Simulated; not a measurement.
# Mg4Pt2Rh2, PBE +U: a self-consistent calculation at fixed positions

Program: an electronic-structure code (development build), plane waves with its own PAW datasets. The cell is a known structure type with other elements put in, at an estimated volume. It was generated, and needn't be a real material.

## Input

Lengths are in Å, energies in eV and positions fractional. Keys for the starting density, mixing and convergence are left out.

```yaml
crystal:
  lattice:
    - [2.07861273, 3.60026066, 0.0]
    - [-2.07861273, 3.60026066, 0.0]
    - [0.0, 0.0, 8.34767838]
  atoms:
    - { symbol: Mg, position: [0.33333, 0.33334, 0.5782] }
    - { symbol: Mg, position: [0.66666, 0.66667, 0.0782] }
    - { symbol: Mg, position: [0.33333, 0.33334, 0.9218] }
    - { symbol: Mg, position: [0.66667, 0.66667, 0.4218] }
    - { symbol: Pt, position: [0.33333, 0.33334, 0.25] }
    - { symbol: Pt, position: [0.66666, 0.66667, 0.75] }
    - { symbol: Rh, position: [0.0, 0.0, 0.25], spin: 1, spin_axis: [0.22361, 0.3873, 0.89443] }
    - { symbol: Rh, position: [0.0, 0.0, 0.75], spin: 1, spin_axis: [0.22361, 0.3873, -0.89443] }
kpoints:
  mp_grid: { grid: [5, 5, 2], shift: [0.0, 0.0, 0.5] }
magnetization:
  noncollinear: true
  spin_orbit: false
scf:
  occupations: { method: gaussian, width: 0.015 }
hamiltonian:
  pseudopotentials: { kind: paw }
  xc: pbe
  hubbard:
    projectors: all-electron-ortho-atomic
    sites: [{ species: Rh, l: d, u_eff: 1.14 }]
basis:
  ecutwfc: 420
```

## Result

- Free energy: -45547.1027 eV per cell, -5693.3878 eV per atom (its zero depends on the PAW datasets)
- Energy extrapolated to zero smearing: -45547.1017 eV per cell
- Valence electrons: 110
- k-points at the start of the run: 50
- Spin: spinor wavefunctions
- Total spin moment of the cell: about (0.1, 0.2, 0.0) μB

Electrons near each atom are the smooth valence density's integral over a sphere (radii in Å: Mg 1.40, Pt 1.40, Rh 1.40). The spheres may overlap, only waves up to 11 Å⁻¹ are summed, and the values aren't ionic charges. The spin moments are the program's own, under a smooth weight round each atom that overlaps its neighbours', so an atom can show some of a neighbour's spin and they needn't add up to the total.

| Atom | Electrons | Spin moment (x, y, z), μB |
|---|---|---|
| Mg 1 | 9.25 | 0.01, 0.01, 0.00 |
| Mg 2 | 9.25 | 0.01, 0.01, 0.00 |
| Mg 3 | 9.25 | 0.01, 0.01, 0.00 |
| Mg 4 | 9.25 | 0.01, 0.01, 0.00 |
| Pt 5 | 17.47 | 0.01, 0.01, 0.00 |
| Pt 6 | 17.47 | 0.01, 0.01, 0.00 |
| Rh 7 | 16.73 | 0.02, 0.04, 0.00 |
| Rh 8 | 16.73 | 0.02, 0.04, 0.00 |

Eigenvalues of the Hubbard occupation matrices (spin and orbital together):

- Rh 7 4d: 0.79 0.79 0.80 0.80 0.92 0.92 0.92 0.93 0.93 0.93
- Rh 8 4d: 0.79 0.79 0.80 0.80 0.92 0.92 0.92 0.93 0.93 0.93

Long-wave Fourier components of the smooth valence density, as its integral over the cell times exp(-iG·r), in electrons:

| h k l | d, Å | Re | Im |
|---|---|---|---|
| 0 0 2 | 4.174 | -36.1 | 0.00 |
| 0 1 0 | 3.600 | -3.24 | 0.00 |
| 1 0 0 | 3.600 | -3.24 | 0.00 |
| 1 1 0 | 3.600 | -3.24 | 0.00 |
| 0 1 1 | 3.306 | -8.31 | 0.00 |
| 0 1 -1 | 3.306 | 8.31 | 0.00 |
| 1 0 1 | 3.306 | -8.31 | 0.00 |
| 1 0 -1 | 3.306 | 8.31 | 0.00 |
| 1 1 1 | 3.306 | 8.31 | 0.00 |
| 1 1 -1 | 3.306 | -8.31 | 0.00 |
| 0 1 2 | 2.726 | -17.2 | 0.00 |
| 0 1 -2 | 2.726 | -17.2 | 0.00 |
| 1 0 2 | 2.726 | -17.2 | 0.00 |
| 1 0 -2 | 2.726 | -17.2 | 0.00 |

This state isn't known to be the ground state.
